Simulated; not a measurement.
# Cs3F8O2Te2, r2SCAN: a self-consistent calculation at fixed positions

Program: an electronic-structure code (development build), plane waves with its own PAW datasets. The cell is a crystal's, with a point defect. It was generated, and needn't be a real material.

## Input

Lengths are in Å, energies in eV and positions fractional. Keys for the starting density, mixing and convergence are left out.

```yaml
crystal:
  lattice:
    - [6.83001, 0.054184, -0.048066]
    - [3.355761, -7.641191, 0.002847]
    - [0.051483, 0.026332, -7.367613]
  atoms:
    - { symbol: Cs, position: [0.439375, 0.129972, 0.256823] }
    - { symbol: F, position: [0.116133, 0.214486, 0.9545] }
    - { symbol: F, position: [0.894689, 0.774806, 0.454411] }
    - { symbol: F, position: [0.340069, 0.786232, 0.054296] }
    - { symbol: F, position: [0.670844, 0.21011, 0.555598] }
    - { symbol: F, position: [0.883523, 0.785245, 0.052232] }
    - { symbol: F, position: [0.107004, 0.225813, 0.556835] }
    - { symbol: F, position: [0.672327, 0.213554, 0.946374] }
    - { symbol: F, position: [0.327505, 0.785916, 0.441427] }
    - { symbol: Cs, position: [0.236443, 0.513691, 0.742086] }
    - { symbol: Cs, position: [0.755406, 0.487382, 0.257688] }
    - { symbol: O, position: [0.784611, 0.442734, 0.743914] }
    - { symbol: O, position: [0.240692, 0.541645, 0.258185] }
    - { symbol: Te, position: [0.881969, 0.212793, 0.74536] }
    - { symbol: Te, position: [0.104484, 0.790613, 0.2512] }
kpoints:
  mp_grid: { grid: [3, 3, 3], shift: [0.5, 0.0, 0.5] }
magnetization:
  spin_polarized: false
scf:
  occupations: { method: fermi_dirac }
  lower_state_search: "off"
hamiltonian:
  pseudopotentials: { kind: paw }
  xc: r2scan
basis:
  ecutwfc: 500
```

## Result

- Free energy: -38667.2191 eV per cell, -2577.8146 eV per atom (its zero depends on the PAW datasets)
- Energy extrapolated to zero smearing: -38667.0607 eV per cell
- Valence electrons: 127
- k-points at the start of the run: 14
- Spin: not polarised

Electrons near each atom are the smooth valence density's integral over a sphere (radii in Å: Cs 1.40, F 0.96, O 0.95, Te 1.40). The spheres may overlap, only waves up to 11 Å⁻¹ are summed, and the values aren't ionic charges.

| Atom | Electrons |
|---|---|
| Cs 1 | 6.67 |
| F 2 | 6.66 |
| F 3 | 6.68 |
| F 4 | 6.66 |
| F 5 | 6.72 |
| F 6 | 6.67 |
| F 7 | 6.70 |
| F 8 | 6.71 |
| F 9 | 6.69 |
| Cs 10 | 6.67 |
| Cs 11 | 6.67 |
| O 12 | 5.73 |
| O 13 | 5.59 |
| Te 14 | 14.51 |
| Te 15 | 14.14 |

Long-wave Fourier components of the smooth valence density, as its integral over the cell times exp(-iG·r), in electrons:

| h k l | d, Å | Re | Im |
|---|---|---|---|
| 0 1 0 | 7.667 | -2.43 | -5.76 |
| 0 0 1 | 7.367 | -1.82 | -7.04 |
| 1 0 0 | 6.275 | 24.1 | -1.58 |
| 1 1 0 | 6.202 | 24.4 | 3.16 |
| 0 1 -1 | 5.331 | -37.8 | 4.40 |
| 0 1 1 | 5.294 | 40.9 | -3.96 |
| 1 0 1 | 4.814 | -21.1 | 6.12 |
| 1 1 1 | 4.768 | 17.0 | 3.87 |
| 1 0 -1 | 4.740 | 18.9 | -5.79 |
| 1 1 -1 | 4.722 | -17.7 | -5.50 |
| 1 -1 0 | 4.123 | -22.1 | -3.91 |
| 1 2 0 | 4.062 | -18.7 | 4.28 |
| 0 2 0 | 3.834 | -46.5 | -3.46 |
| 0 0 2 | 3.683 | -5.79 | -0.94 |

This state isn't known to be the ground state.
